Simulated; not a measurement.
# Fe2N4C2, PBE: a self-consistent calculation at fixed positions

Program: an electronic-structure code (development build), plane waves with its own PAW datasets. The cell matches entry 7054164 of the Crystallography Open Database, at 0.977 times its volume per atom.

## Input

Lengths are in Å, energies in eV and positions fractional. Keys for the starting density, mixing and convergence are left out.

```yaml
crystal:
  lattice:
    - [1.621865, 2.809152, 0.0]
    - [-1.621865, 2.809152, 0.0]
    - [0.0, 0.0, 9.328415]
  atoms:
    - { symbol: Fe, position: [0.0, 0.0, 0.5] }
    - { symbol: Fe, position: [0.0, 0.0, 0.0] }
    - { symbol: "N", position: [0.6667, 0.6666, 0.3795] }
    - { symbol: "N", position: [0.3334, 0.3333, 0.8795] }
    - { symbol: "N", position: [0.6667, 0.6666, 0.1205] }
    - { symbol: "N", position: [0.3333, 0.3333, 0.6205] }
    - { symbol: C, position: [0.6667, 0.6666, 0.25] }
    - { symbol: C, position: [0.3334, 0.3333, 0.75] }
kpoints:
  mp_grid: { grid: [6, 6, 2], shift: [0.0, 0.0, 0.0] }
magnetization:
  spin_polarized: false
scf:
  occupations: { method: fermi_dirac }
  lower_state_search: "off"
hamiltonian:
  pseudopotentials: { kind: paw }
  xc: pbe
basis:
  ecutwfc: 420
```

## Result

- Free energy: -10995.0609 eV per cell, -1374.3826 eV per atom (its zero depends on the PAW datasets)
- Energy extrapolated to zero smearing: -10994.9088 eV per cell
- Valence electrons: 60
- k-points at the start of the run: 40
- Spin: not polarised

Electrons near each atom are the smooth valence density's integral over a sphere (radii in Å: Fe 1.40, N 1.02, C 1.06). The spheres may overlap, only waves up to 11 Å⁻¹ are summed, and the values aren't ionic charges.

| Atom | Electrons |
|---|---|
| Fe 1 | 15.51 |
| Fe 2 | 15.51 |
| N 3 | 5.36 |
| N 4 | 5.36 |
| N 5 | 5.36 |
| N 6 | 5.36 |
| C 7 | 5.38 |
| C 8 | 5.38 |

Long-wave Fourier components of the smooth valence density, as the integral over the cell of the density times exp(-iG·r), in electrons:

| h k l | d, Å | Re | Im |
|---|---|---|---|
| 0 0 2 | 4.664 | 22.3 | 0.00 |
| 0 1 0 | 2.809 | 13.5 | 0.00 |
| 1 0 0 | 2.809 | 13.5 | 0.00 |
| 1 1 0 | 2.809 | 13.5 | 0.00 |
| 0 1 1 | 2.690 | 10.6 | 0.00 |
| 0 1 -1 | 2.690 | -10.6 | 0.00 |
| 1 0 1 | 2.690 | 10.6 | 0.00 |
| 1 0 -1 | 2.690 | -10.6 | 0.00 |
| 1 1 1 | 2.690 | -10.6 | 0.00 |
| 1 1 -1 | 2.690 | 10.6 | 0.00 |
| 1 0 2 | 2.406 | 21.1 | 0.00 |
| 1 0 -2 | 2.406 | 21.1 | 0.00 |
| 0 1 2 | 2.406 | 21.1 | 0.00 |
| 0 1 -2 | 2.406 | 21.1 | 0.00 |

This state isn't known to be the ground state. Spin polarisation was switched off, and a magnetic state may lie much lower.
